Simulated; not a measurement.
# F4Sn, a composed functional: a self-consistent calculation at fixed positions

Program: an electronic-structure code (development build), plane waves with its own PAW datasets. The cell is a known structure type with other elements put in, at an estimated volume, with no exact symmetry. It was generated, and needn't be a real material.

## Input

Lengths are in Å, energies in eV and positions fractional. Keys for the starting density, mixing and convergence are left out.

```yaml
crystal:
  lattice:
    - [-2.91739406, 2.84763056, 2.93327626]
    - [2.84207861, -2.84385219, 2.85418342]
    - [2.94948254, 2.87594166, -2.92949789]
  atoms:
    - { symbol: F, position: [0.339789, 0.331685, 0.353276] }
    - { symbol: F, position: [0.645135, 0.007701, 0.984644] }
    - { symbol: F, position: [0.97745, 0.992864, 0.630885] }
    - { symbol: F, position: [0.009968, 0.644907, 0.996098] }
    - { symbol: Sn, position: [0.995353, 0.996549, 0.985206] }
kpoints:
  mp_grid: { grid: [5, 5, 5], shift: [0.0, 0.5, 0.0] }
magnetization:
  spin_polarized: false
scf:
  occupations: { method: gaussian, width: 0.0392 }
  lower_state_search: "off"
hamiltonian:
  pseudopotentials: { kind: paw }
  xc: { exchange: { pbe: 0.64, rpw86: 0.36 }, correlation: pbe }
basis:
  ecutwfc: 420
```

## Result

- Free energy: -9283.7584 eV per cell, -1856.7517 eV per atom (its zero depends on the PAW datasets)
- Energy extrapolated to zero smearing: -9283.7584 eV per cell
- Valence electrons: 42
- k-points at the start of the run: 63
- Spin: not polarised

Electrons near each atom are the smooth valence density's integral over a sphere (radii in Å: F 0.96, Sn 1.40). The spheres may overlap, only waves up to 11 Å⁻¹ are summed, and the values aren't ionic charges.

| Atom | Electrons |
|---|---|
| F 1 | 6.82 |
| F 2 | 6.79 |
| F 3 | 6.81 |
| F 4 | 6.80 |
| Sn 5 | 14.23 |

Long-wave Fourier components of the smooth valence density, as its integral over the cell times exp(-iG·r), in electrons:

| h k l | d, Å | Re | Im |
|---|---|---|---|
| 1 0 -1 | 4.147 | 15.3 | -0.47 |
| 0 0 1 | 4.093 | 14.1 | 1.25 |
| 1 0 0 | 4.072 | 14.9 | 0.44 |
| 0 1 -1 | 4.066 | 14.3 | -0.48 |
| 1 -1 0 | 4.048 | 13.9 | 0.42 |
| 0 1 0 | 4.040 | 15.2 | -0.31 |
| 1 -1 -1 | 2.895 | -5.19 | -0.03 |
| 1 1 -1 | 2.893 | -2.77 | -0.57 |
| 1 -1 1 | 2.862 | -6.99 | -0.15 |
| 1 0 -2 | 2.388 | 4.94 | 10.9 |
| 1 1 -2 | 2.382 | 5.57 | 13.1 |
| 2 0 -1 | 2.375 | 5.35 | -13.8 |
| 2 -1 -1 | 2.371 | 4.17 | -12.1 |
| 0 1 -2 | 2.363 | 4.45 | 9.75 |

This state isn't known to be the ground state.
